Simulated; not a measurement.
# Yb2Fe4, r2SCAN: a self-consistent calculation at fixed positions

Program: an electronic-structure code (development build), plane waves with its own PAW datasets. The cell is a known structure type with other elements put in, then strained and with its atoms displaced. It was generated, and needn't be a real material.

## Input

Lengths are in Å, energies in eV and positions fractional. Keys for the starting density, mixing and convergence are left out.

```yaml
crystal:
  lattice:
    - [0.018668, 3.555175, 3.641745]
    - [3.603774, 0.008216, 3.652198]
    - [3.585867, 3.547721, 0.026123]
  atoms:
    - { symbol: Yb, position: [0.996808, 0.964849, 0.016209] }
    - { symbol: Yb, position: [0.223933, 0.222102, 0.256254] }
    - { symbol: Fe, position: [0.624398, 0.602924, 0.658925] }
    - { symbol: Fe, position: [0.086469, 0.648738, 0.654345] }
    - { symbol: Fe, position: [0.601333, 0.638255, 0.112637] }
    - { symbol: Fe, position: [0.598057, 0.172081, 0.593691] }
kpoints:
  mp_grid: { grid: [4, 4, 5], shift: [0.0, 0.5, 0.0] }
magnetization:
  spin_polarized: false
scf:
  occupations: { method: fermi_dirac }
  lower_state_search: standard
hamiltonian:
  pseudopotentials: { kind: paw }
  xc: r2scan
basis:
  ecutwfc: 500
```

## Result

- Free energy: -45551.3233 eV per cell, -7591.8872 eV per atom (its zero depends on the PAW datasets)
- Energy extrapolated to zero smearing: -45551.0512 eV per cell
- Valence electrons: 112
- k-points at the start of the run: 40
- Spin: not polarised

Electrons near each atom are the smooth valence density's integral over a sphere (radii in Å: Yb 1.40, Fe 1.40). The spheres may overlap, only waves up to 11 Å⁻¹ are summed, and the values aren't ionic charges.

| Atom | Electrons |
|---|---|
| Yb 1 | 22.26 |
| Yb 2 | 22.25 |
| Fe 3 | 15.85 |
| Fe 4 | 15.89 |
| Fe 5 | 15.92 |
| Fe 6 | 15.83 |

Long-wave Fourier components of the smooth valence density, as its integral over the cell times exp(-iG·r), in electrons:

| h k l | d, Å | Re | Im |
|---|---|---|---|
| 1 1 1 | 4.164 | -3.53 | 0.57 |
| 0 1 0 | 4.151 | 1.28 | 2.43 |
| 1 0 0 | 4.135 | 2.77 | -0.51 |
| 0 0 1 | 4.124 | 2.70 | -0.27 |
| 1 1 0 | 3.634 | 3.57 | -1.71 |
| 0 1 1 | 3.585 | -3.72 | 0.36 |
| 1 0 1 | 3.547 | -1.58 | -2.95 |
| 1 2 1 | 2.565 | 26.9 | 11.8 |
| 2 1 1 | 2.544 | 27.0 | 13.4 |
| 1 0 -1 | 2.539 | 29.6 | 1.69 |
| 0 1 -1 | 2.533 | 28.9 | 18.2 |
| 1 1 2 | 2.522 | 28.5 | 4.83 |
| 1 -1 0 | 2.521 | 30.3 | -10.6 |
| 2 2 1 | 2.192 | 31.6 | -19.9 |

This state isn't known to be the ground state.
